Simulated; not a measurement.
# Sn12Au12Lu12, PBEsol: a self-consistent calculation at fixed positions

Program: an electronic-structure code (development build), plane waves with its own PAW datasets. The cell is a slab in vacuum. It was generated, and needn't be a real material.

## Input

Lengths are in Å, energies in eV and positions fractional. Keys for the starting density, mixing and convergence are left out.

```yaml
crystal:
  lattice:
    - [8.31074, 0.0, 0.0]
    - [0.226051, 7.647778, 0.0]
    - [0.0, 0.0, 23.335665]
  atoms:
    - { symbol: Sn, position: [0.078443, 0.170616, 0.048731] }
    - { symbol: Sn, position: [0.078009, 0.184961, 0.25504] }
    - { symbol: Sn, position: [0.060643, 0.197907, 0.45319] }
    - { symbol: Sn, position: [0.581306, 0.320165, 0.153444] }
    - { symbol: Sn, position: [0.563841, 0.321828, 0.351395] }
    - { symbol: Sn, position: [0.564587, 0.329205, 0.555964] }
    - { symbol: Sn, position: [0.426564, 0.68537, 0.050884] }
    - { symbol: Sn, position: [0.41495, 0.682138, 0.25212] }
    - { symbol: Sn, position: [0.41754, 0.68118, 0.456442] }
    - { symbol: Sn, position: [0.922097, 0.825805, 0.153284] }
    - { symbol: Sn, position: [0.913543, 0.814063, 0.356839] }
    - { symbol: Sn, position: [0.918926, 0.820807, 0.560326] }
    - { symbol: Au, position: [0.397593, 0.296781, 0.050078] }
    - { symbol: Au, position: [0.395328, 0.305782, 0.25582] }
    - { symbol: Au, position: [0.393951, 0.295537, 0.461916] }
    - { symbol: Au, position: [0.90614, 0.183925, 0.150257] }
    - { symbol: Au, position: [0.893155, 0.198088, 0.353692] }
    - { symbol: Au, position: [0.889303, 0.206943, 0.559606] }
    - { symbol: Au, position: [0.110073, 0.802333, 0.052994] }
    - { symbol: Au, position: [0.087565, 0.794974, 0.253137] }
    - { symbol: Au, position: [0.072487, 0.795374, 0.457525] }
    - { symbol: Au, position: [0.588681, 0.711639, 0.156764] }
    - { symbol: Au, position: [0.582862, 0.710905, 0.355529] }
    - { symbol: Au, position: [0.572213, 0.705745, 0.560296] }
    - { symbol: Lu, position: [0.702498, 0.006487, 0.051509] }
    - { symbol: Lu, position: [0.695937, 0.002225, 0.256705] }
    - { symbol: Lu, position: [0.697128, 0.013359, 0.459318] }
    - { symbol: Lu, position: [0.190419, 0.484829, 0.150047] }
    - { symbol: Lu, position: [0.189284, 0.4965, 0.358795] }
    - { symbol: Lu, position: [0.187882, 0.500056, 0.558141] }
    - { symbol: Lu, position: [0.79246, 0.505124, 0.050654] }
    - { symbol: Lu, position: [0.78938, 0.508229, 0.255451] }
    - { symbol: Lu, position: [0.786087, 0.507757, 0.45925] }
    - { symbol: Lu, position: [0.29205, 0.988213, 0.149557] }
    - { symbol: Lu, position: [0.304741, 0.995611, 0.357248] }
    - { symbol: Lu, position: [0.284639, 0.997857, 0.559645] }
kpoints:
  mp_grid: { grid: [2, 3, 1], shift: [0.5, 0.0, 0.0] }
magnetization:
  spin_polarized: false
scf:
  occupations: { method: fermi_dirac }
  lower_state_search: "off"
hamiltonian:
  pseudopotentials: { kind: paw }
  xc: pbesol
basis:
  ecutwfc: 420
```

## Result

- Free energy: -402830.0667 eV per cell, -11189.7241 eV per atom (its zero depends on the PAW datasets)
- Energy extrapolated to zero smearing: -402829.6541 eV per cell
- Valence electrons: 696
- k-points at the start of the run: 3
- Spin: not polarised

Electrons near each atom are the smooth valence density's integral over a sphere (radii in Å: Sn 1.40, Au 1.40, Lu 1.40). The spheres may overlap, only waves up to 11 Å⁻¹ are summed, and the values aren't ionic charges.

| Atom | Electrons |
|---|---|
| Sn 1 | 12.23 |
| Sn 2 | 12.28 |
| Sn 3 | 12.29 |
| Sn 4 | 12.24 |
| Sn 5 | 12.31 |
| Sn 6 | 12.27 |
| Sn 7 | 12.21 |
| Sn 8 | 12.31 |
| Sn 9 | 12.28 |
| Sn 10 | 12.33 |
| Sn 11 | 12.31 |
| Sn 12 | 12.21 |
| Au 13 | 17.74 |
| Au 14 | 17.90 |
| Au 15 | 17.88 |
| Au 16 | 17.89 |
| Au 17 | 17.88 |
| Au 18 | 17.75 |
| Au 19 | 17.80 |
| Au 20 | 17.86 |
| Au 21 | 17.87 |
| Au 22 | 17.88 |
| Au 23 | 17.88 |
| Au 24 | 17.75 |
| Lu 25 | 22.61 |
| Lu 26 | 22.66 |
| Lu 27 | 22.65 |
| Lu 28 | 22.64 |
| Lu 29 | 22.67 |
| Lu 30 | 22.61 |
| Lu 31 | 22.59 |
| Lu 32 | 22.67 |
| Lu 33 | 22.67 |
| Lu 34 | 22.67 |
| Lu 35 | 22.65 |
| Lu 36 | 22.59 |

Long-wave Fourier components of the smooth valence density, as its integral over the cell times exp(-iG·r), in electrons:

| h k l | d, Å | Re | Im |
|---|---|---|---|
| 0 0 1 | 23.336 | -117 | -323 |
| 0 0 2 | 11.668 | 93.8 | -76.4 |
| 1 0 0 | 8.307 | -0.06 | -0.78 |
| 1 0 1 | 7.826 | 5.21 | 8.68 |
| 1 0 -1 | 7.826 | -4.77 | 7.22 |
| 0 0 3 | 7.779 | -57.1 | -34.5 |
| 0 1 0 | 7.648 | 2.41 | 1.63 |
| 0 1 1 | 7.267 | 7.00 | -2.38 |
| 0 1 -1 | 7.267 | 3.38 | 2.35 |
| 1 0 2 | 6.767 | -10.1 | 0.46 |
| 1 0 -2 | 6.767 | 12.1 | 6.16 |
| 0 1 2 | 6.396 | 0.79 | -7.10 |
| 0 1 -2 | 6.396 | -2.47 | 0.34 |
| 0 0 4 | 5.834 | 20.1 | -106 |

This state isn't known to be the ground state.
